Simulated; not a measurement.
# Au5Ba, r2SCAN: a self-consistent calculation at fixed positions

Program: an electronic-structure code (development build), plane waves with its own PAW datasets. The cell matches entry 1510547 of the Crystallography Open Database, at 1.017 times its volume per atom.

## Input

Lengths are in Å, energies in eV and positions fractional. Keys for the starting density, mixing and convergence are left out.

```yaml
crystal:
  lattice:
    - [5.7227789, 0.0, 0.0]
    - [-2.86138945, 4.95606733, 0.0]
    - [0.0, 0.0, 4.56816551]
  atoms:
    - { symbol: Au, position: [0.3333, 0.6667, 0.0] }
    - { symbol: Au, position: [0.6666, 0.3333, 0.0] }
    - { symbol: Ba, position: [0.0, 0.0, 0.0] }
    - { symbol: Au, position: [0.5, 0.0, 0.5] }
    - { symbol: Au, position: [0.5, 0.5, 0.5] }
    - { symbol: Au, position: [0.0, 0.5, 0.5] }
kpoints:
  mp_grid: { grid: [4, 4, 4], shift: [0.0, 0.0, 0.5] }
magnetization:
  spin_polarized: false
scf:
  occupations: { method: fermi_dirac }
  lower_state_search: "off"
hamiltonian:
  pseudopotentials: { kind: paw }
  xc: r2scan
basis:
  ecutwfc: 500
```

## Result

- Free energy: -71784.7294 eV per cell, -11964.1216 eV per atom (its zero depends on the PAW datasets)
- Energy extrapolated to zero smearing: -71784.6699 eV per cell
- Valence electrons: 105
- k-points at the start of the run: 14
- Spin: not polarised

Electrons near each atom are the smooth valence density's integral over a sphere (radii in Å: Au 1.40, Ba 1.40). The spheres may overlap, only waves up to 11 Å⁻¹ are summed, and the values aren't ionic charges.

| Atom | Electrons |
|---|---|
| Au 1 | 17.93 |
| Au 2 | 17.93 |
| Ba 3 | 7.37 |
| Au 4 | 17.90 |
| Au 5 | 17.90 |
| Au 6 | 17.90 |

Long-wave Fourier components of the smooth valence density, as its integral over the cell times exp(-iG·r), in electrons:

| h k l | d, Å | Re | Im |
|---|---|---|---|
| 1 0 0 | 4.956 | -25.2 | 0.00 |
| 1 -1 0 | 4.956 | -25.2 | 0.00 |
| 0 1 0 | 4.956 | -25.2 | 0.00 |
| 0 0 1 | 4.568 | -9.24 | 0.00 |
| 1 0 1 | 3.359 | 4.10 | 0.00 |
| 1 0 -1 | 3.359 | 4.10 | 0.00 |
| 1 -1 1 | 3.359 | 4.10 | 0.00 |
| 1 -1 -1 | 3.359 | 4.10 | 0.00 |
| 0 1 1 | 3.359 | 4.11 | 0.00 |
| 0 1 -1 | 3.359 | 4.11 | 0.00 |
| 2 -1 0 | 2.861 | 14.2 | 0.01 |
| 1 1 0 | 2.861 | 14.2 | 0.01 |
| 1 -2 0 | 2.861 | 14.2 | 0.01 |
| 2 0 0 | 2.478 | 21.4 | -0.01 |

This state isn't known to be the ground state.
